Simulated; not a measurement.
# Cr2Cl4, r2SCAN +U: a self-consistent calculation at fixed positions

Program: an electronic-structure code (development build), plane waves with its own PAW datasets. The cell is a known structure type with other elements put in, at an estimated volume. It was generated, and needn't be a real material.

## Input

Lengths are in Å, energies in eV and positions fractional. Keys for the starting density, mixing and convergence are left out.

```yaml
crystal:
  lattice:
    - [5.94173919, 0.0, 0.0]
    - [0.0, 5.94173919, 0.0]
    - [0.0, 0.0, 3.90581222]
  symmetry: { detect: false, time_reversal: true }
  atoms:
    - { symbol: Cr, position: [0.0, 0.0, 0.0], spin: 4.0 }
    - { symbol: Cr, position: [0.5, 0.5, 0.5], spin: 4.0 }
    - { symbol: Cl, position: [0.304, 0.304, 0.0] }
    - { symbol: Cl, position: [0.696, 0.696, 0.0] }
    - { symbol: Cl, position: [0.804, 0.196, 0.5] }
    - { symbol: Cl, position: [0.196, 0.804, 0.5] }
kpoints:
  mp_grid: { grid: [3, 3, 5], shift: [0.0, 0.0, 0.0] }
magnetization:
  spin_polarized: true
scf:
  occupations: { method: fermi_dirac, width: 0.0667 }
hamiltonian:
  pseudopotentials: { kind: paw }
  xc: r2scan
  hubbard:
    projectors: all-electron-ortho-atomic
    sites: [{ species: Cr, l: d, u_eff: 4.8 }]
basis:
  ecutwfc: 500
```

## Result

- Free energy: -11104.8171 eV per cell, -1850.8028 eV per atom (its zero depends on the PAW datasets)
- Energy extrapolated to zero smearing: -11104.8171 eV per cell
- Valence electrons: 56
- k-points at the start of the run: 23
- Spin: collinear
- Total spin moment of the cell: about 8.0 μB

Electrons near each atom are the smooth valence density's integral over a sphere (radii in Å: Cr 1.40, Cl 1.28). The spheres may overlap, only waves up to 11 Å⁻¹ are summed, and the values aren't ionic charges. The spin moments are the program's own, from other spheres that don't overlap.

| Atom | Electrons | Spin moment, μB |
|---|---|---|
| Cr 1 | 12.74 | 3.61 |
| Cr 2 | 12.74 | 3.61 |
| Cl 3 | 6.29 | -0.01 |
| Cl 4 | 6.29 | -0.01 |
| Cl 5 | 6.29 | -0.01 |
| Cl 6 | 6.29 | -0.01 |

Long-wave Fourier components of the smooth valence density, as the integral over the cell of the density times exp(-iG·r), in electrons:

| h k l | d, Å | Re | Im |
|---|---|---|---|
| 1 1 0 | 4.201 | 23.9 | 0.00 |
| 1 -1 0 | 4.201 | 23.9 | 0.00 |
| 0 1 1 | 3.264 | 14.2 | 0.00 |
| 0 1 -1 | 3.264 | 14.2 | 0.00 |
| 1 0 1 | 3.264 | 14.2 | 0.00 |
| 1 0 -1 | 3.264 | 14.3 | 0.00 |
| 0 2 0 | 2.971 | 7.76 | 0.00 |
| 2 0 0 | 2.971 | 7.76 | 0.00 |
| 1 1 1 | 2.861 | -11.7 | 0.00 |
| 1 1 -1 | 2.861 | -11.8 | 0.00 |
| 1 -1 1 | 2.861 | 11.7 | 0.00 |
| 1 -1 -1 | 2.861 | 11.8 | 0.00 |
| 1 2 0 | 2.657 | 6.82 | 0.00 |
| 1 -2 0 | 2.657 | -6.82 | 0.00 |

This state isn't known to be the ground state.
